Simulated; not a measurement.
# PbO6Li7, r2SCAN: a self-consistent calculation at fixed positions

Program: an electronic-structure code (development build), plane waves with its own PAW datasets. The cell is a crystal's, with a point defect. It was generated, and needn't be a real material.

## Input

Lengths are in Å, energies in eV and positions fractional. Keys for the starting density, mixing and convergence are left out.

```yaml
crystal:
  lattice:
    - [5.666136, -0.002221, 0.019422]
    - [-2.834991, 4.945367, -0.029893]
    - [0.019538, -3.318072, 5.351474]
  atoms:
    - { symbol: Pb, position: [0.000997, 0.995004, 0.976858] }
    - { symbol: O, position: [0.402968, 0.136598, 0.226111] }
    - { symbol: O, position: [0.118939, 0.499428, 0.238086] }
    - { symbol: O, position: [0.740757, 0.85442, 0.255825] }
    - { symbol: O, position: [0.588259, 0.828446, 0.74647] }
    - { symbol: O, position: [0.903069, 0.491107, 0.728071] }
    - { symbol: O, position: [0.245048, 0.134867, 0.745575] }
    - { symbol: Li, position: [0.322501, 0.691852, 0.055814] }
    - { symbol: Li, position: [0.652355, 0.301066, 0.928885] }
    - { symbol: Li, position: [0.752245, 0.261703, 0.376246] }
    - { symbol: Li, position: [0.116916, 0.866352, 0.37485] }
    - { symbol: Li, position: [0.511447, 0.410094, 0.652205] }
    - { symbol: Li, position: [0.226143, 0.749072, 0.653166] }
    - { symbol: Li, position: [0.882429, 0.106856, 0.60253] }
kpoints:
  mp_grid: { grid: [4, 4, 4], shift: [0.5, 0.5, 0.5] }
magnetization:
  spin_polarized: false
scf:
  occupations: { method: fermi_dirac }
  lower_state_search: "off"
hamiltonian:
  pseudopotentials: { kind: paw }
  xc: r2scan
basis:
  ecutwfc: 500
```

## Result

- Free energy: -16774.4656 eV per cell, -1198.1761 eV per atom (its zero depends on the PAW datasets)
- Energy extrapolated to zero smearing: -16774.3506 eV per cell
- Valence electrons: 71
- k-points at the start of the run: 32
- Spin: not polarised

Electrons near each atom are the smooth valence density's integral over a sphere (radii in Å: Pb 1.40, O 0.95, Li 1.40). The spheres may overlap, only waves up to 11 Å⁻¹ are summed, and the values aren't ionic charges.

| Atom | Electrons |
|---|---|
| Pb 1 | 11.99 |
| O 2 | 5.58 |
| O 3 | 5.58 |
| O 4 | 5.53 |
| O 5 | 5.59 |
| O 6 | 5.69 |
| O 7 | 5.71 |
| Li 8 | 3.16 |
| Li 9 | 2.87 |
| Li 10 | 3.81 |
| Li 11 | 3.50 |
| Li 12 | 3.55 |
| Li 13 | 3.79 |
| Li 14 | 3.68 |

Long-wave Fourier components of the smooth valence density, as its integral over the cell times exp(-iG·r), in electrons:

| h k l | d, Å | Re | Im |
|---|---|---|---|
| 0 0 1 | 5.338 | 7.11 | 3.80 |
| 0 1 -1 | 4.735 | 7.13 | 1.24 |
| 1 0 0 | 4.701 | 8.62 | -0.91 |
| 1 -1 0 | 4.688 | 4.45 | -1.43 |
| 1 -1 1 | 4.209 | 11.0 | 3.18 |
| 0 1 0 | 4.191 | 11.4 | -0.02 |
| 1 0 -1 | 4.185 | 7.25 | -2.35 |
| 0 1 -2 | 3.124 | 4.24 | -5.24 |
| 1 0 1 | 3.107 | 2.07 | -1.74 |
| 1 -1 -1 | 3.090 | 4.36 | -2.44 |
| 1 -2 1 | 2.850 | -5.14 | 0.00 |
| 1 1 -1 | 2.848 | -9.05 | -2.42 |
| 2 -1 0 | 2.833 | -6.04 | 1.68 |
| 1 -1 2 | 2.696 | 7.98 | 1.68 |

This state isn't known to be the ground state.
